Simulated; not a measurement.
# LaMg2, a composed functional: a self-consistent calculation at fixed positions

Program: an electronic-structure code (development build), plane waves with its own PAW datasets. The cell is a crystal's, with a point defect. It was generated, and needn't be a real material.

## Input

Lengths are in Å, energies in eV and positions fractional. Keys for the starting density, mixing and convergence are left out.

```yaml
crystal:
  lattice:
    - [-0.016528, 3.671711, 3.768867]
    - [3.583844, 0.072164, 3.680174]
    - [3.576952, 3.576126, 0.079057]
  atoms:
    - { symbol: La, position: [0.035197, 0.915184, 0.02899] }
    - { symbol: Mg, position: [0.544787, 0.461737, 0.510069] }
    - { symbol: Mg, position: [0.210518, 0.233999, 0.276388] }
kpoints:
  mp_grid: { grid: [4, 5, 5], shift: [0.0, 0.0, 0.0] }
magnetization:
  spin_polarized: false
scf:
  occupations: { method: tetrahedron }
  lower_state_search: "off"
hamiltonian:
  pseudopotentials: { kind: paw }
  xc: { exchange: r2scan, correlation: pbesol }
basis:
  ecutwfc: 500
```

## Result

- Free energy: -10130.4956 eV per cell, -3376.8319 eV per atom (its zero depends on the PAW datasets)
- Valence electrons: 31
- k-points at the start of the run: 51
- Spin: not polarised

Electrons near each atom are the smooth valence density's integral over a sphere (radii in Å: La 1.40, Mg 1.40). The spheres may overlap, only waves up to 11 Å⁻¹ are summed, and the values aren't ionic charges.

| Atom | Electrons |
|---|---|
| La 1 | 8.20 |
| Mg 2 | 8.86 |
| Mg 3 | 9.07 |

Long-wave Fourier components of the smooth valence density, as its integral over the cell times exp(-iG·r), in electrons:

| h k l | d, Å | Re | Im |
|---|---|---|---|
| 1 0 0 | 4.256 | 0.35 | -7.00 |
| 1 1 1 | 4.229 | -3.43 | 9.65 |
| 0 1 0 | 4.121 | -1.94 | -6.89 |
| 0 0 1 | 4.110 | -3.47 | -8.51 |
| 1 1 0 | 3.682 | 5.44 | -1.35 |
| 0 1 1 | 3.589 | 4.64 | 3.56 |
| 1 0 1 | 3.585 | 4.22 | -5.17 |
| 2 1 1 | 2.630 | 15.2 | -0.03 |
| 1 0 -1 | 2.573 | 15.3 | 1.09 |
| 1 2 1 | 2.567 | 15.1 | 4.49 |
| 1 -1 0 | 2.544 | 14.1 | -4.28 |
| 1 1 2 | 2.528 | 15.8 | -1.14 |
| 0 1 -1 | 2.511 | 14.6 | 5.51 |
| 2 1 0 | 2.241 | -7.06 | 7.11 |

This state isn't known to be the ground state.
